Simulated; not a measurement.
# SrZrO3, r2SCAN: a self-consistent calculation at fixed positions

Program: an electronic-structure code (development build), plane waves with its own PAW datasets. The cell is a known structure type with other elements put in, at an estimated volume. It was generated, and needn't be a real material.

## Input

Lengths are in Å, energies in eV and positions fractional. Keys for the starting density, mixing and convergence are left out.

```yaml
crystal:
  lattice:
    - [4.172045, 0.0, 0.0]
    - [0.0, 4.172045, 0.0]
    - [0.0, 0.0, 4.172045]
  atoms:
    - { symbol: Sr, position: [0.0, 0.0, 0.0] }
    - { symbol: Zr, position: [0.5, 0.5, 0.5] }
    - { symbol: O, position: [0.5, 0.5, 0.0] }
    - { symbol: O, position: [0.0, 0.5, 0.5] }
    - { symbol: O, position: [0.5, 0.0, 0.5] }
kpoints:
  mp_grid: { grid: [4, 4, 4], shift: [0.0, 0.0, 0.0] }
magnetization:
  spin_polarized: false
scf:
  occupations: { method: fermi_dirac }
  lower_state_search: "off"
hamiltonian:
  pseudopotentials: { kind: paw }
  xc: r2scan
basis:
  ecutwfc: 500
```

## Result

- Free energy: -9465.7922 eV per cell, -1893.1584 eV per atom (its zero depends on the PAW datasets)
- Energy extrapolated to zero smearing: -9465.7922 eV per cell
- Valence electrons: 40
- k-points at the start of the run: 10
- Spin: not polarised

Electrons near each atom are the smooth valence density's integral over a sphere (radii in Å: Sr 1.40, Zr 1.40, O 0.95). The spheres may overlap, only waves up to 11 Å⁻¹ are summed, and the values aren't ionic charges.

| Atom | Electrons |
|---|---|
| Sr 1 | 7.94 |
| Zr 2 | 10.45 |
| O 3 | 5.76 |
| O 4 | 5.76 |
| O 5 | 5.76 |

Long-wave Fourier components of the smooth valence density, as its integral over the cell times exp(-iG·r), in electrons:

| h k l | d, Å | Re | Im |
|---|---|---|---|
| 0 0 1 | 4.172 | -6.89 | 0.00 |
| 0 1 0 | 4.172 | -6.89 | 0.00 |
| 1 0 0 | 4.172 | -6.89 | 0.00 |
| 0 1 1 | 2.950 | 5.71 | 0.00 |
| 0 1 -1 | 2.950 | 5.71 | 0.00 |
| 1 0 1 | 2.950 | 5.71 | 0.00 |
| 1 0 -1 | 2.950 | 5.71 | 0.00 |
| 1 1 0 | 2.950 | 5.71 | 0.00 |
| 1 -1 0 | 2.950 | 5.71 | 0.00 |
| 1 1 1 | 2.409 | 10.5 | 0.00 |
| 1 1 -1 | 2.409 | 10.5 | 0.00 |
| 1 -1 1 | 2.409 | 10.5 | 0.00 |
| 1 -1 -1 | 2.409 | 10.5 | 0.00 |
| 0 0 2 | 2.086 | 15.8 | 0.00 |

This state isn't known to be the ground state.
